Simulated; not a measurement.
# In, a composed functional: a self-consistent calculation at fixed positions

Program: an electronic-structure code (development build), plane waves with its own PAW datasets. The cell matches entry 9012379 of the Crystallography Open Database, at 1.011 times its volume per atom.

## Input

Lengths are in Å, energies in eV and positions fractional. Keys for the starting density, mixing and convergence are left out.

```yaml
crystal:
  lattice:
    - [-2.30313159, 2.30313159, 2.47791768]
    - [2.30313159, -2.30313159, 2.47791768]
    - [2.30313159, 2.30313159, -2.47791768]
  atoms:
    - { symbol: In, position: [0.0, 0.0, 0.0] }
kpoints:
  mp_grid: { grid: [5, 5, 6], shift: [0.5, 0.5, 0.0] }
magnetization:
  spin_polarized: false
scf:
  occupations: { method: fermi_dirac, width: 0.0751 }
  lower_state_search: "off"
hamiltonian:
  pseudopotentials: { kind: paw }
  xc: { exchange: { b88: 0.82, rpw86: 0.18 }, correlation: lda }
basis:
  ecutwfc: 420
```

## Result

- Free energy: -5678.1137 eV per cell, -5678.1137 eV per atom (its zero depends on the PAW datasets)
- Energy extrapolated to zero smearing: -5678.1019 eV per cell
- Valence electrons: 13
- k-points at the start of the run: 48
- Spin: not polarised

Electrons near each atom are the smooth valence density's integral over a sphere (radii in Å: In 1.40). The spheres may overlap, only waves up to 11 Å⁻¹ are summed, and the values aren't ionic charges.

| Atom | Electrons |
|---|---|
| In 1 | 11.25 |

Long-wave Fourier components of the smooth valence density, as its integral over the cell times exp(-iG·r), in electrons:

| h k l | d, Å | Re | Im |
|---|---|---|---|
| 0 1 0 | 3.374 | 8.28 | 0.00 |
| 0 1 -1 | 3.374 | 8.26 | 0.00 |
| 1 0 0 | 3.374 | 8.28 | 0.00 |
| 1 0 -1 | 3.374 | 8.26 | 0.00 |
| 0 0 1 | 3.257 | 8.05 | 0.00 |
| 1 -1 0 | 3.257 | 8.05 | 0.00 |
| 1 1 -1 | 2.478 | 6.27 | 0.00 |
| 1 -1 -1 | 2.303 | 5.76 | 0.00 |
| 1 -1 1 | 2.303 | 5.76 | 0.00 |
| 0 2 -1 | 1.972 | 4.68 | 0.00 |
| 1 1 0 | 1.972 | 4.69 | 0.00 |
| 1 1 -2 | 1.972 | 4.68 | 0.00 |
| 2 0 -1 | 1.972 | 4.68 | 0.00 |
| 0 1 1 | 1.902 | 4.43 | 0.00 |

This state isn't known to be the ground state.
